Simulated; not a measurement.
# Rb3Sb6, a composed functional: a self-consistent calculation at fixed positions

Program: an electronic-structure code (development build), plane waves with its own PAW datasets. The cell is a crystal's, with a point defect. It was generated, and needn't be a real material.

## Input

Lengths are in Å, energies in eV and positions fractional. Keys for the starting density, mixing and convergence are left out.

```yaml
crystal:
  lattice:
    - [-5.19662, -0.007926, 4.844342]
    - [5.177697, 0.025206, 4.824094]
    - [0.015675, 7.822785, 4.848246]
  atoms:
    - { symbol: Rb, position: [0.753353, 0.271155, 0.980429] }
    - { symbol: Rb, position: [0.762991, 0.235986, 0.506187] }
    - { symbol: Rb, position: [0.255183, 0.785011, 0.496987] }
    - { symbol: Sb, position: [0.141978, 0.142454, 0.15326] }
    - { symbol: Sb, position: [0.286472, 0.266049, 0.834581] }
    - { symbol: Sb, position: [0.89907, 0.85905, 0.842886] }
    - { symbol: Sb, position: [0.683326, 0.727228, 0.147501] }
    - { symbol: Sb, position: [0.857896, 0.87207, 0.26415] }
    - { symbol: Sb, position: [0.11477, 0.191397, 0.690127] }
kpoints:
  mp_grid: { grid: [3, 3, 3], shift: [0.5, 0.5, 0.5] }
magnetization:
  spin_polarized: false
scf:
  occupations: { method: fermi_dirac }
  lower_state_search: "off"
hamiltonian:
  pseudopotentials: { kind: paw }
  xc: { exchange: slater, correlation: lda }
basis:
  ecutwfc: 420
```

## Result

- Free energy: -47521.1823 eV per cell, -5280.1314 eV per atom (its zero depends on the PAW datasets)
- Energy extrapolated to zero smearing: -47521.0906 eV per cell
- Valence electrons: 117
- k-points at the start of the run: 14
- Spin: not polarised

Electrons near each atom are the smooth valence density's integral over a sphere (radii in Å: Rb 1.40, Sb 1.40). The spheres may overlap, only waves up to 11 Å⁻¹ are summed, and the values aren't ionic charges.

| Atom | Electrons |
|---|---|
| Rb 1 | 7.49 |
| Rb 2 | 7.44 |
| Rb 3 | 7.44 |
| Sb 4 | 13.53 |
| Sb 5 | 13.60 |
| Sb 6 | 13.60 |
| Sb 7 | 13.57 |
| Sb 8 | 13.71 |
| Sb 9 | 13.77 |

Long-wave Fourier components of the smooth valence density, as its integral over the cell times exp(-iG·r), in electrons:

| h k l | d, Å | Re | Im |
|---|---|---|---|
| 0 0 1 | 7.814 | 16.5 | 1.33 |
| 1 0 0 | 6.458 | 29.1 | 5.61 |
| 0 1 1 | 6.450 | 28.6 | -6.72 |
| 1 0 1 | 6.450 | 23.9 | 13.4 |
| 0 1 0 | 6.416 | 28.4 | -10.2 |
| 1 -1 0 | 5.187 | 51.8 | 4.80 |
| 1 1 1 | 4.834 | -23.2 | 1.22 |
| 1 -1 -1 | 4.334 | 23.4 | -1.13 |
| 1 -1 1 | 4.309 | 27.8 | -4.81 |
| 0 1 2 | 4.206 | -17.4 | -5.05 |
| 1 0 -1 | 4.201 | -18.3 | 2.83 |
| 1 0 2 | 4.194 | -18.3 | 4.55 |
| 0 1 -1 | 4.178 | -21.0 | 2.05 |
| 1 1 2 | 4.118 | -8.96 | -0.15 |

This state isn't known to be the ground state.
